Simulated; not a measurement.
# Sr2F2Zn2P2, a composed functional: a self-consistent calculation at fixed positions

Program: an electronic-structure code (development build), plane waves with its own PAW datasets. The cell is strained, with displaced atoms. It was generated, and needn't be a real material.

## Input

Lengths are in Å, energies in eV and positions fractional. Keys for the starting density, mixing and convergence are left out.

```yaml
crystal:
  lattice:
    - [4.119802, -0.025416, 0.029086]
    - [-0.025416, 4.144902, 0.000866]
    - [0.065013, 0.001936, 8.785403]
  atoms:
    - { symbol: Sr, position: [0.265483, 0.252777, 0.339295] }
    - { symbol: Sr, position: [0.747906, 0.735933, 0.657809] }
    - { symbol: F, position: [0.210953, 0.73881, 0.497946] }
    - { symbol: F, position: [0.739153, 0.218028, 0.490013] }
    - { symbol: Zn, position: [0.213647, 0.745147, 0.00918] }
    - { symbol: Zn, position: [0.780913, 0.250237, 0.010309] }
    - { symbol: P, position: [0.742657, 0.738809, 0.160427] }
    - { symbol: P, position: [0.267707, 0.227186, 0.843254] }
kpoints:
  mp_grid: { grid: [5, 4, 2], shift: [0.0, 0.0, 0.5] }
magnetization:
  spin_polarized: false
scf:
  occupations: { method: methfessel_paxton, width: 0.1471 }
  lower_state_search: "off"
hamiltonian:
  pseudopotentials: { kind: paw }
  xc: { exchange: r2scan, correlation: pbesol }
basis:
  ecutwfc: 500
```

## Result

- Free energy: -16942.0637 eV per cell, -2117.7580 eV per atom (its zero depends on the PAW datasets)
- Energy extrapolated to zero smearing: -16942.0637 eV per cell
- Valence electrons: 68
- k-points at the start of the run: 20
- Spin: not polarised

Electrons near each atom are the smooth valence density's integral over a sphere (radii in Å: Sr 1.40, F 0.96, Zn 1.40, P 1.39). The spheres may overlap, only waves up to 11 Å⁻¹ are summed, and the values aren't ionic charges.

| Atom | Electrons |
|---|---|
| Sr 1 | 8.00 |
| Sr 2 | 8.01 |
| F 3 | 6.78 |
| F 4 | 6.77 |
| Zn 5 | 11.38 |
| Zn 6 | 11.36 |
| P 7 | 4.70 |
| P 8 | 4.61 |

Long-wave Fourier components of the smooth valence density, as its integral over the cell times exp(-iG·r), in electrons:

| h k l | d, Å | Re | Im |
|---|---|---|---|
| 0 0 1 | 8.785 | 4.38 | -2.05 |
| 0 0 2 | 4.392 | 24.2 | -1.45 |
| 0 1 0 | 4.145 | 0.06 | 0.10 |
| 1 0 0 | 4.119 | 4.01 | 0.28 |
| 1 0 1 | 3.751 | -1.75 | -0.22 |
| 0 1 1 | 3.749 | -6.10 | -0.13 |
| 0 1 -1 | 3.748 | 4.80 | -0.35 |
| 1 0 -1 | 3.709 | 7.61 | -0.27 |
| 1 0 2 | 3.027 | 16.3 | -0.69 |
| 0 1 2 | 3.015 | 12.9 | 1.06 |
| 0 1 -2 | 3.014 | -11.7 | -0.61 |
| 1 0 -2 | 2.983 | -6.40 | 1.12 |
| 1 -1 0 | 2.940 | -14.8 | -1.49 |
| 0 0 3 | 2.928 | 11.1 | -3.93 |

This state isn't known to be the ground state.
